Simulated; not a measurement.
# Yb4Cd4Au4, r2SCAN: a self-consistent calculation at fixed positions

Program: an electronic-structure code (development build), plane waves with its own PAW datasets. The cell is strained, with displaced atoms. It was generated, and needn't be a real material.

## Input

Lengths are in Å, energies in eV and positions fractional. Keys for the starting density, mixing and convergence are left out.

```yaml
crystal:
  lattice:
    - [7.267193, 0.034717, 0.181029]
    - [0.020544, 4.348305, 0.010584]
    - [0.216699, 0.02141, 8.77549]
  atoms:
    - { symbol: Yb, position: [0.036716, 0.29846, 0.679322] }
    - { symbol: Yb, position: [0.450365, 0.771115, 0.168451] }
    - { symbol: Yb, position: [0.543623, 0.241041, 0.80855] }
    - { symbol: Yb, position: [0.955372, 0.765345, 0.311167] }
    - { symbol: Cd, position: [0.132267, 0.255217, 0.047172] }
    - { symbol: Cd, position: [0.364204, 0.762794, 0.554069] }
    - { symbol: Cd, position: [0.629542, 0.26069, 0.454461] }
    - { symbol: Cd, position: [0.872964, 0.727855, 0.917597] }
    - { symbol: Au, position: [0.266241, 0.255449, 0.352367] }
    - { symbol: Au, position: [0.225469, 0.738399, 0.868383] }
    - { symbol: Au, position: [0.743258, 0.231043, 0.141403] }
    - { symbol: Au, position: [0.736936, 0.768691, 0.638905] }
kpoints:
  mp_grid: { grid: [3, 4, 2], shift: [0.0, 0.5, 0.5] }
magnetization:
  spin_polarized: false
scf:
  occupations: { method: gaussian, width: 0.1296 }
  lower_state_search: standard
hamiltonian:
  pseudopotentials: { kind: paw }
  xc: r2scan
basis:
  ecutwfc: 500
```

## Result

- Free energy: -140957.6579 eV per cell, -11746.4715 eV per atom (its zero depends on the PAW datasets)
- Energy extrapolated to zero smearing: -140957.6156 eV per cell
- Valence electrons: 252
- k-points at the start of the run: 12
- Spin: not polarised

Electrons near each atom are the smooth valence density's integral over a sphere (radii in Å: Yb 1.40, Cd 1.40, Au 1.40). The spheres may overlap, only waves up to 11 Å⁻¹ are summed, and the values aren't ionic charges.

| Atom | Electrons |
|---|---|
| Yb 1 | 22.02 |
| Yb 2 | 22.02 |
| Yb 3 | 22.02 |
| Yb 4 | 21.98 |
| Cd 5 | 18.86 |
| Cd 6 | 18.82 |
| Cd 7 | 18.85 |
| Cd 8 | 18.92 |
| Au 9 | 17.94 |
| Au 10 | 18.02 |
| Au 11 | 17.92 |
| Au 12 | 18.01 |

Long-wave Fourier components of the smooth valence density, as its integral over the cell times exp(-iG·r), in electrons:

| h k l | d, Å | Re | Im |
|---|---|---|---|
| 0 0 1 | 8.767 | 0.74 | 4.33 |
| 1 0 0 | 7.260 | -0.31 | -0.42 |
| 1 0 1 | 5.733 | 10.1 | -0.66 |
| 1 0 -1 | 5.460 | 18.3 | -6.98 |
| 0 0 2 | 4.384 | -14.0 | -1.79 |
| 0 1 0 | 4.348 | -0.93 | 0.45 |
| 0 1 1 | 3.902 | 2.04 | -6.58 |
| 0 1 -1 | 3.888 | -1.34 | 10.6 |
| 1 0 2 | 3.838 | 6.40 | 2.64 |
| 1 1 0 | 3.746 | -7.36 | 7.75 |
| 1 -1 0 | 3.715 | -11.0 | -1.33 |
| 1 0 -2 | 3.673 | -13.7 | -13.3 |
| 2 0 0 | 3.630 | 3.83 | -2.10 |
| 1 1 1 | 3.482 | -2.34 | -8.00 |

This state isn't known to be the ground state.
